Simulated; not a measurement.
# H4PtNa2NBiCa3, a composed functional: a self-consistent calculation at fixed positions

Program: an electronic-structure code (development build), plane waves with its own PAW datasets. The cell is a stack of two films. It was generated, and needn't be a real material.

## Input

Lengths are in Å, energies in eV and positions fractional. Keys for the starting density, mixing and convergence are left out.

```yaml
crystal:
  lattice:
    - [4.867775, -0.00986, -0.024929]
    - [-0.216176, -4.844921, -0.034684]
    - [-0.044774, 0.064513, 8.889417]
  atoms:
    - { symbol: H, position: [0.60064, 0.800945, 0.091173] }
    - { symbol: H, position: [0.883388, 0.513323, 0.334184] }
    - { symbol: H, position: [0.101244, 0.30515, 0.15209] }
    - { symbol: H, position: [0.314284, 0.091487, 0.331794] }
    - { symbol: Pt, position: [0.103486, 0.31943, 0.336131] }
    - { symbol: Na, position: [0.616758, 0.304771, 0.126802] }
    - { symbol: Na, position: [0.106489, 0.808204, 0.121987] }
    - { symbol: "N", position: [0.632004, 0.640116, 0.59308] }
    - { symbol: Bi, position: [0.150358, 0.138119, 0.85195] }
    - { symbol: Ca, position: [0.141657, 0.638833, 0.58976] }
    - { symbol: Ca, position: [0.633024, 0.632724, 0.853445] }
    - { symbol: Ca, position: [0.642885, 0.128407, 0.594689] }
kpoints:
  mp_grid: { grid: [4, 4, 2], shift: [0.0, 0.0, 0.5] }
magnetization:
  spin_polarized: false
scf:
  occupations: { method: cold, width: 0.0185 }
  lower_state_search: "off"
hamiltonian:
  pseudopotentials: { kind: paw }
  xc: { exchange: { rpw86: 0.24, slater: 0.76 }, correlation: lyp }
basis:
  ecutwfc: 420
```

## Result

- Free energy: -33024.6582 eV per cell, -2752.0549 eV per atom (its zero depends on the PAW datasets)
- Energy extrapolated to zero smearing: -33024.6583 eV per cell
- Valence electrons: 90
- k-points at the start of the run: 16
- Spin: not polarised

Electrons near each atom are the smooth valence density's integral over a sphere (radii in Å: H 0.66, Pt 1.40, Na 1.40, N 1.02, Bi 1.40, Ca 1.40). The spheres may overlap, only waves up to 11 Å⁻¹ are summed, and the values aren't ionic charges.

| Atom | Electrons |
|---|---|
| H 1 | 0.60 |
| H 2 | 0.84 |
| H 3 | 0.65 |
| H 4 | 0.76 |
| Pt 5 | 17.49 |
| Na 6 | 8.32 |
| Na 7 | 8.35 |
| N 8 | 4.65 |
| Bi 9 | 13.00 |
| Ca 10 | 8.62 |
| Ca 11 | 8.59 |
| Ca 12 | 8.54 |

Long-wave Fourier components of the smooth valence density, as its integral over the cell times exp(-iG·r), in electrons:

| h k l | d, Å | Re | Im |
|---|---|---|---|
| 0 0 1 | 8.888 | -1.80 | 1.48 |
| 1 0 0 | 4.863 | 10.8 | -8.91 |
| 0 1 0 | 4.845 | -6.42 | -12.8 |
| 0 0 2 | 4.444 | -4.98 | -2.62 |
| 1 0 -1 | 4.286 | 3.82 | 10.6 |
| 0 1 -1 | 4.280 | 17.8 | -3.44 |
| 1 0 1 | 4.247 | -8.81 | -10.3 |
| 0 1 1 | 4.228 | -4.13 | 7.80 |
| 1 -1 0 | 3.508 | 4.81 | -0.84 |
| 1 1 0 | 3.361 | -2.25 | -6.92 |
| 0 1 -2 | 3.299 | -13.5 | 9.65 |
| 1 0 -2 | 3.298 | -18.0 | -6.56 |
| 1 -1 1 | 3.266 | 12.2 | -5.99 |
| 1 0 2 | 3.263 | 6.12 | 16.8 |

This state isn't known to be the ground state.
